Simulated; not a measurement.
# Mn2Cr4S8, PBE: a self-consistent calculation at fixed positions

Program: an electronic-structure code (development build), plane waves with its own PAW datasets. The cell matches entry 9012044 of the Crystallography Open Database, at 0.999 times its volume per atom.

## Input

Lengths are in Å, energies in eV and positions fractional. Keys for the starting density, mixing and convergence are left out.

```yaml
crystal:
  lattice:
    - [0.0, 5.054033, 5.054033]
    - [5.054033, 0.0, 5.054033]
    - [5.054033, 5.054033, 0.0]
  atoms:
    - { symbol: Mn, position: [0.0, 0.0, 0.0] }
    - { symbol: Mn, position: [0.25, 0.25, 0.25] }
    - { symbol: Cr, position: [0.625, 0.625, 0.625] }
    - { symbol: Cr, position: [0.125, 0.625, 0.625] }
    - { symbol: Cr, position: [0.625, 0.625, 0.125] }
    - { symbol: Cr, position: [0.625, 0.125, 0.625] }
    - { symbol: S, position: [0.3863, 0.3863, 0.3863] }
    - { symbol: S, position: [0.4089, 0.8637, 0.8637] }
    - { symbol: S, position: [0.3863, 0.3863, 0.8411] }
    - { symbol: S, position: [0.8637, 0.4089, 0.8637] }
    - { symbol: S, position: [0.8411, 0.3863, 0.3863] }
    - { symbol: S, position: [0.8637, 0.8637, 0.8637] }
    - { symbol: S, position: [0.3863, 0.8411, 0.3863] }
    - { symbol: S, position: [0.8637, 0.8637, 0.4089] }
kpoints:
  mp_grid: { grid: [3, 3, 3], shift: [0.0, 0.0, 0.0] }
magnetization:
  spin_polarized: false
scf:
  occupations: { method: fermi_dirac, width: 0.043 }
  lower_state_search: "off"
hamiltonian:
  pseudopotentials: { kind: paw }
  xc: pbe
basis:
  ecutwfc: 420
```

## Result

- Free energy: -28526.8447 eV per cell, -2037.6318 eV per atom (its zero depends on the PAW datasets)
- Energy extrapolated to zero smearing: -28526.7425 eV per cell
- Valence electrons: 134
- k-points at the start of the run: 4
- Spin: not polarised

Electrons near each atom are the smooth valence density's integral over a sphere (radii in Å: Mn 1.40, Cr 1.40, S 1.32). The spheres may overlap, only waves up to 11 Å⁻¹ are summed, and the values aren't ionic charges.

| Atom | Electrons |
|---|---|
| Mn 1 | 14.31 |
| Mn 2 | 14.31 |
| Cr 3 | 13.41 |
| Cr 4 | 13.41 |
| Cr 5 | 13.41 |
| Cr 6 | 13.41 |
| S 7 | 5.40 |
| S 8 | 5.40 |
| S 9 | 5.40 |
| S 10 | 5.40 |
| S 11 | 5.40 |
| S 12 | 5.40 |
| S 13 | 5.40 |
| S 14 | 5.40 |

Long-wave Fourier components of the smooth valence density, as its integral over the cell times exp(-iG·r), in electrons:

| h k l | d, Å | Re | Im |
|---|---|---|---|
| 0 0 1 | 5.836 | -6.97 | 6.97 |
| 0 1 0 | 5.836 | -6.97 | 6.97 |
| 1 0 0 | 5.836 | -6.97 | 6.97 |
| 1 1 1 | 5.836 | -6.97 | -6.97 |
| 0 1 -1 | 3.574 | 23.2 | 0.00 |
| 1 0 -1 | 3.574 | 23.2 | 0.00 |
| 1 1 2 | 3.574 | 23.2 | 0.00 |
| 1 2 1 | 3.574 | 23.2 | 0.00 |
| 1 -1 0 | 3.574 | 23.2 | 0.00 |
| 2 1 1 | 3.574 | 23.2 | 0.00 |
| 0 1 2 | 3.048 | 23.3 | 23.3 |
| 0 2 1 | 3.048 | 23.3 | 23.3 |
| 1 0 2 | 3.048 | 23.3 | 23.3 |
| 1 1 -1 | 3.048 | 23.3 | -23.3 |

This state isn't known to be the ground state.
